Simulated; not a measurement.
# Hg2Ca2Bi2, RPBE: a self-consistent calculation at fixed positions

Program: an electronic-structure code (development build), plane waves with its own PAW datasets. The cell is a known structure type with other elements put in, at an estimated volume. It was generated, and needn't be a real material.

## Input

Lengths are in Å, energies in eV and positions fractional. Keys for the starting density, mixing and convergence are left out.

```yaml
crystal:
  lattice:
    - [4.944549, 0.0, 0.0]
    - [-2.472275, 4.282106, 0.0]
    - [0.0, 0.0, 7.420349]
  atoms:
    - { symbol: Hg, position: [0.3333, 0.6667, 0.25] }
    - { symbol: Hg, position: [0.6666, 0.3333, 0.75] }
    - { symbol: Ca, position: [0.0, 0.0, 0.0] }
    - { symbol: Ca, position: [0.0, 0.0, 0.5] }
    - { symbol: Bi, position: [0.3333, 0.6667, 0.75] }
    - { symbol: Bi, position: [0.6666, 0.3333, 0.25] }
kpoints:
  mp_grid: { grid: [4, 4, 3], shift: [0.0, 0.0, 0.0] }
magnetization:
  spin_polarized: false
scf:
  occupations: { method: fermi_dirac, width: 0.0104 }
  lower_state_search: "off"
hamiltonian:
  pseudopotentials: { kind: paw }
  xc: rpbe
basis:
  ecutwfc: 420
```

## Result

- Free energy: -56124.5041 eV per cell, -9354.0840 eV per atom (its zero depends on the PAW datasets)
- Energy extrapolated to zero smearing: -56124.5020 eV per cell
- Valence electrons: 90
- k-points at the start of the run: 14
- Spin: not polarised

Electrons near each atom are the smooth valence density's integral over a sphere (radii in Å: Hg 1.40, Ca 1.40, Bi 1.40). The spheres may overlap, only waves up to 11 Å⁻¹ are summed, and the values aren't ionic charges.

| Atom | Electrons |
|---|---|
| Hg 1 | 18.71 |
| Hg 2 | 18.71 |
| Ca 3 | 8.41 |
| Ca 4 | 8.41 |
| Bi 5 | 13.00 |
| Bi 6 | 13.00 |

Long-wave Fourier components of the smooth valence density, as its integral over the cell times exp(-iG·r), in electrons:

| h k l | d, Å | Re | Im |
|---|---|---|---|
| 0 1 0 | 4.282 | -12.1 | 0.00 |
| 1 0 0 | 4.282 | -12.2 | -0.01 |
| 1 -1 0 | 4.282 | -12.2 | -0.01 |
| 0 0 2 | 3.710 | -35.3 | 0.00 |
| 0 1 1 | 3.709 | 8.42 | 0.00 |
| 0 1 -1 | 3.709 | -8.42 | 0.00 |
| 1 0 1 | 3.709 | -8.42 | 0.00 |
| 1 0 -1 | 3.709 | 8.42 | 0.00 |
| 1 -1 1 | 3.709 | 8.42 | 0.00 |
| 1 -1 -1 | 3.709 | -8.42 | 0.00 |
| 0 1 2 | 2.804 | 29.5 | 0.00 |
| 0 1 -2 | 2.804 | 29.5 | 0.00 |
| 1 0 2 | 2.804 | 29.5 | 0.01 |
| 1 0 -2 | 2.804 | 29.5 | 0.01 |

This state isn't known to be the ground state.
